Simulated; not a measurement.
# Lu2Si2Al, RPBE: a self-consistent calculation at fixed positions

Program: an electronic-structure code (development build), plane waves with its own PAW datasets. The cell matches entry 1526754 of the Crystallography Open Database, at 1.048 times its volume per atom.

## Input

Lengths are in Å, energies in eV and positions fractional. Keys for the starting density, mixing and convergence are left out.

```yaml
crystal:
  lattice:
    - [0.0, 0.0, 4.06366]
    - [4.273902, -2.875336, 2.03183]
    - [4.273902, 2.875336, -2.03183]
  atoms:
    - { symbol: Lu, position: [0.5, 0.71113, 0.71113] }
    - { symbol: Lu, position: [0.5, 0.28887, 0.28887] }
    - { symbol: Si, position: [0.7893, 0.7107, 0.2893] }
    - { symbol: Si, position: [0.2107, 0.2893, 0.7107] }
    - { symbol: Al, position: [0.0, 0.0, 0.0] }
kpoints:
  mp_grid: { grid: [5, 4, 4], shift: [0.0, 0.0, 0.0] }
magnetization:
  spin_polarized: false
scf:
  occupations: { method: fermi_dirac }
  lower_state_search: "off"
hamiltonian:
  pseudopotentials: { kind: paw }
  xc: rpbe
basis:
  ecutwfc: 420
```

## Result

- Free energy: -31311.0446 eV per cell, -6262.2089 eV per atom (its zero depends on the PAW datasets)
- Energy extrapolated to zero smearing: -31311.0134 eV per cell
- Valence electrons: 61
- k-points at the start of the run: 27
- Spin: not polarised

Electrons near each atom are the smooth valence density's integral over a sphere (radii in Å: Lu 1.40, Si 1.40, Al 1.40). The spheres may overlap, only waves up to 11 Å⁻¹ are summed, and the values aren't ionic charges.

| Atom | Electrons |
|---|---|
| Lu 1 | 22.88 |
| Lu 2 | 22.88 |
| Si 3 | 3.47 |
| Si 4 | 3.47 |
| Al 5 | 2.11 |

Long-wave Fourier components of the smooth valence density, as its integral over the cell times exp(-iG·r), in electrons:

| h k l | d, Å | Re | Im |
|---|---|---|---|
| 0 0 1 | 4.771 | -9.79 | 0.00 |
| 0 1 0 | 4.771 | -9.79 | 0.00 |
| 0 1 1 | 4.274 | -30.2 | 0.00 |
| 1 0 -1 | 3.670 | 6.71 | 0.00 |
| 1 1 0 | 3.670 | 6.71 | 0.00 |
| 1 0 0 | 3.319 | -34.8 | 0.00 |
| 1 1 -1 | 3.319 | -34.8 | 0.00 |
| 0 1 -1 | 2.875 | 32.1 | 0.00 |
| 1 0 -2 | 2.621 | 28.3 | 0.00 |
| 1 1 1 | 2.621 | 28.3 | 0.00 |
| 1 2 0 | 2.621 | 28.3 | 0.00 |
| 1 -1 -1 | 2.621 | 28.3 | 0.00 |
| 0 1 2 | 2.553 | 20.5 | 0.00 |
| 0 2 1 | 2.553 | 20.5 | 0.00 |

This state isn't known to be the ground state.
